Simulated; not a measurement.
# In4O8Cd2, PBE: a self-consistent calculation at fixed positions

Program: an electronic-structure code (development build), plane waves with its own PAW datasets. The cell is strained, with displaced atoms. It was generated, and needn't be a real material.

## Input

Lengths are in Å, energies in eV and positions fractional. Keys for the starting density, mixing and convergence are left out.

```yaml
crystal:
  lattice:
    - [-0.123776, 4.316587, 4.757954]
    - [4.620426, -0.143652, 4.777831]
    - [4.476232, 4.192269, 0.000542]
  atoms:
    - { symbol: In, position: [0.62938, 0.626414, 0.617312] }
    - { symbol: In, position: [0.135624, 0.616563, 0.616312] }
    - { symbol: In, position: [0.602854, 0.657712, 0.108974] }
    - { symbol: In, position: [0.622823, 0.12462, 0.625035] }
    - { symbol: O, position: [0.865216, 0.86638, 0.856704] }
    - { symbol: O, position: [0.83058, 0.375113, 0.40186] }
    - { symbol: O, position: [0.870389, 0.849935, 0.407568] }
    - { symbol: O, position: [0.376676, 0.83045, 0.408318] }
    - { symbol: O, position: [0.39513, 0.873608, 0.87946] }
    - { symbol: O, position: [0.372278, 0.381126, 0.389873] }
    - { symbol: O, position: [0.864485, 0.416272, 0.845286] }
    - { symbol: O, position: [0.395378, 0.387828, 0.827416] }
    - { symbol: Cd, position: [0.015296, 0.99474, 0.994791] }
    - { symbol: Cd, position: [0.252774, 0.245692, 0.257181] }
kpoints:
  mp_grid: { grid: [4, 4, 4], shift: [0.5, 0.5, 0.0] }
magnetization:
  spin_polarized: false
scf:
  occupations: { method: fermi_dirac }
  lower_state_search: "off"
hamiltonian:
  pseudopotentials: { kind: paw }
  xc: pbe
basis:
  ecutwfc: 420
```

## Result

- Free energy: -43438.0525 eV per cell, -3102.7180 eV per atom (its zero depends on the PAW datasets)
- Energy extrapolated to zero smearing: -43438.0523 eV per cell
- Valence electrons: 140
- k-points at the start of the run: 32
- Spin: not polarised

Electrons near each atom are the smooth valence density's integral over a sphere (radii in Å: In 1.40, O 0.95, Cd 1.40). The spheres may overlap, only waves up to 11 Å⁻¹ are summed, and the values aren't ionic charges.

| Atom | Electrons |
|---|---|
| In 1 | 11.88 |
| In 2 | 11.82 |
| In 3 | 11.81 |
| In 4 | 11.73 |
| O 5 | 5.69 |
| O 6 | 5.65 |
| O 7 | 5.69 |
| O 8 | 5.72 |
| O 9 | 5.78 |
| O 10 | 5.72 |
| O 11 | 5.68 |
| O 12 | 5.70 |
| Cd 13 | 18.90 |
| Cd 14 | 18.85 |

Long-wave Fourier components of the smooth valence density, as its integral over the cell times exp(-iG·r), in electrons:

| h k l | d, Å | Re | Im |
|---|---|---|---|
| 0 1 0 | 5.385 | 0.66 | 2.56 |
| 1 0 0 | 5.355 | -2.07 | -2.90 |
| 0 0 1 | 5.151 | -3.28 | 2.99 |
| 1 1 1 | 5.150 | 0.66 | -1.76 |
| 1 1 0 | 4.768 | -0.21 | -0.87 |
| 0 1 1 | 4.604 | 4.14 | 1.33 |
| 1 0 1 | 4.321 | -2.78 | -0.43 |
| 1 2 1 | 3.319 | 29.0 | -1.25 |
| 1 0 -1 | 3.305 | 29.3 | -1.33 |
| 1 -1 0 | 3.249 | 28.4 | -0.40 |
| 0 1 -1 | 3.208 | 30.0 | 3.73 |
| 2 1 1 | 3.195 | 28.5 | -1.60 |
| 1 1 2 | 3.060 | 27.9 | -3.96 |
| 1 2 0 | 2.862 | 23.5 | 20.1 |

This state isn't known to be the ground state.
